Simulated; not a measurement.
# Ir8Si2Ce2, a composed functional: a self-consistent calculation at fixed positions

Program: an electronic-structure code (development build), plane waves with its own PAW datasets. The cell is a known structure type with other elements put in, then strained and with its atoms displaced. It was generated, and needn't be a real material.

## Input

Lengths are in Å, energies in eV and positions fractional. Keys for the starting density, mixing and convergence are left out.

```yaml
crystal:
  lattice:
    - [5.363711, 0.063811, 0.097327]
    - [-2.626594, 4.747902, 0.155422]
    - [0.134799, 0.326389, 7.758259]
  atoms:
    - { symbol: Ir, position: [0.33014, 0.667203, 0.001016] }
    - { symbol: Ir, position: [0.662214, 0.325306, 0.998994] }
    - { symbol: Si, position: [0.330666, 0.66995, 0.498703] }
    - { symbol: Si, position: [0.676619, 0.343885, 0.500068] }
    - { symbol: Ir, position: [0.502407, 0.001525, 0.287094] }
    - { symbol: Ir, position: [0.494935, 0.497658, 0.289014] }
    - { symbol: Ir, position: [0.997177, 0.490969, 0.290135] }
    - { symbol: Ir, position: [0.007236, 0.501916, 0.717865] }
    - { symbol: Ir, position: [0.496617, 0.500017, 0.70816] }
    - { symbol: Ir, position: [0.50148, 0.002347, 0.715896] }
    - { symbol: Ce, position: [0.995591, 0.994779, 0.49987] }
    - { symbol: Ce, position: [0.994024, 0.996862, 0.001693] }
kpoints:
  mp_grid: { grid: [4, 4, 3], shift: [0.5, 0.0, 0.5] }
magnetization:
  spin_polarized: false
scf:
  occupations: { method: gaussian, width: 0.0268 }
  lower_state_search: "off"
hamiltonian:
  pseudopotentials: { kind: paw }
  xc: { exchange: { b88: 0.77, rpbe: 0.23 }, correlation: pbe }
basis:
  ecutwfc: 420
```

## Result

- Free energy: -110226.8896 eV per cell, -9185.5741 eV per atom (its zero depends on the PAW datasets)
- Energy extrapolated to zero smearing: -110226.8878 eV per cell
- Valence electrons: 168
- k-points at the start of the run: 24
- Spin: not polarised

Electrons near each atom are the smooth valence density's integral over a sphere (radii in Å: Ir 1.40, Si 1.40, Ce 1.40). The spheres may overlap, only waves up to 11 Å⁻¹ are summed, and the values aren't ionic charges.

| Atom | Electrons |
|---|---|
| Ir 1 | 15.97 |
| Ir 2 | 15.97 |
| Si 3 | 5.27 |
| Si 4 | 5.25 |
| Ir 5 | 16.37 |
| Ir 6 | 16.42 |
| Ir 7 | 16.44 |
| Ir 8 | 16.39 |
| Ir 9 | 16.43 |
| Ir 10 | 16.33 |
| Ce 11 | 9.40 |
| Ce 12 | 9.28 |

Long-wave Fourier components of the smooth valence density, as its integral over the cell times exp(-iG·r), in electrons:

| h k l | d, Å | Re | Im |
|---|---|---|---|
| 0 0 1 | 7.734 | 2.76 | 0.03 |
| 0 1 0 | 4.766 | -26.8 | -0.91 |
| 1 0 0 | 4.715 | -27.3 | -0.52 |
| 1 -1 0 | 4.630 | -27.8 | 1.54 |
| 0 1 1 | 4.219 | -4.28 | -0.34 |
| 1 0 1 | 4.160 | -3.97 | -0.07 |
| 1 -1 -1 | 3.993 | -6.33 | 0.17 |
| 1 -1 1 | 3.953 | -5.72 | -0.45 |
| 0 1 -1 | 3.913 | -2.65 | -0.08 |
| 1 0 -1 | 3.904 | -5.03 | -0.18 |
| 0 0 2 | 3.867 | -23.7 | 1.05 |
| 0 1 2 | 3.135 | 17.2 | 0.48 |
| 1 0 2 | 3.101 | 15.7 | 1.42 |
| 1 -1 -2 | 2.985 | 15.7 | 0.72 |

This state isn't known to be the ground state.
